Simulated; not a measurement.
# SrY2Bi2, r2SCAN: a self-consistent calculation at fixed positions

Program: an electronic-structure code (development build), plane waves with its own PAW datasets. The cell is a known structure type with other elements put in, at an estimated volume, with no exact symmetry. It was generated, and needn't be a real material.

## Input

Lengths are in Å, energies in eV and positions fractional. Keys for the starting density, mixing and convergence are left out.

```yaml
crystal:
  lattice:
    - [2.49607239, 4.30139073, -0.01533006]
    - [-2.47299356, 4.28806638, -0.03683356]
    - [0.03571905, -0.05002596, 8.16492722]
  atoms:
    - { symbol: Sr, position: [0.015936, 0.955875, 0.02178] }
    - { symbol: "Y", position: [0.387051, 0.235027, 0.610712] }
    - { symbol: "Y", position: [0.707404, 0.627309, 0.367148] }
    - { symbol: Bi, position: [0.258226, 0.361102, 0.205669] }
    - { symbol: Bi, position: [0.651956, 0.633226, 0.684027] }
kpoints:
  mp_grid: { grid: [4, 4, 3], shift: [0.5, 0.0, 0.0] }
magnetization:
  spin_polarized: false
scf:
  occupations: { method: gaussian, width: 0.0922 }
  lower_state_search: "off"
hamiltonian:
  pseudopotentials: { kind: paw }
  xc: r2scan
basis:
  ecutwfc: 500
```

## Result

- Free energy: -36097.7737 eV per cell, -7219.5547 eV per atom (its zero depends on the PAW datasets)
- Energy extrapolated to zero smearing: -36097.7635 eV per cell
- Valence electrons: 62
- k-points at the start of the run: 24
- Spin: not polarised

Electrons near each atom are the smooth valence density's integral over a sphere (radii in Å: Sr 1.40, Y 1.40, Bi 1.40). The spheres may overlap, only waves up to 11 Å⁻¹ are summed, and the values aren't ionic charges.

| Atom | Electrons |
|---|---|
| Sr 1 | 8.03 |
| Y 2 | 8.99 |
| Y 3 | 9.07 |
| Bi 4 | 13.17 |
| Bi 5 | 13.31 |

Long-wave Fourier components of the smooth valence density, as its integral over the cell times exp(-iG·r), in electrons:

| h k l | d, Å | Re | Im |
|---|---|---|---|
| 0 0 1 | 8.164 | -7.14 | -2.86 |
| 1 0 0 | 4.311 | -7.82 | -0.26 |
| 1 1 0 | 4.294 | -12.9 | -3.27 |
| 0 1 0 | 4.291 | -12.4 | -0.47 |
| 0 0 2 | 4.082 | -9.29 | -14.9 |
| 1 1 -1 | 3.820 | 1.99 | 3.44 |
| 0 1 -1 | 3.820 | 15.2 | -4.74 |
| 1 0 1 | 3.815 | 3.26 | -15.2 |
| 1 0 -1 | 3.810 | 22.5 | -0.05 |
| 1 1 1 | 3.782 | 18.8 | 10.6 |
| 0 1 1 | 3.777 | 2.75 | 1.39 |
| 0 1 -2 | 2.978 | 19.9 | -0.22 |
| 1 1 -2 | 2.977 | 4.58 | -1.68 |
| 1 0 2 | 2.966 | -0.70 | 5.73 |

This state isn't known to be the ground state.
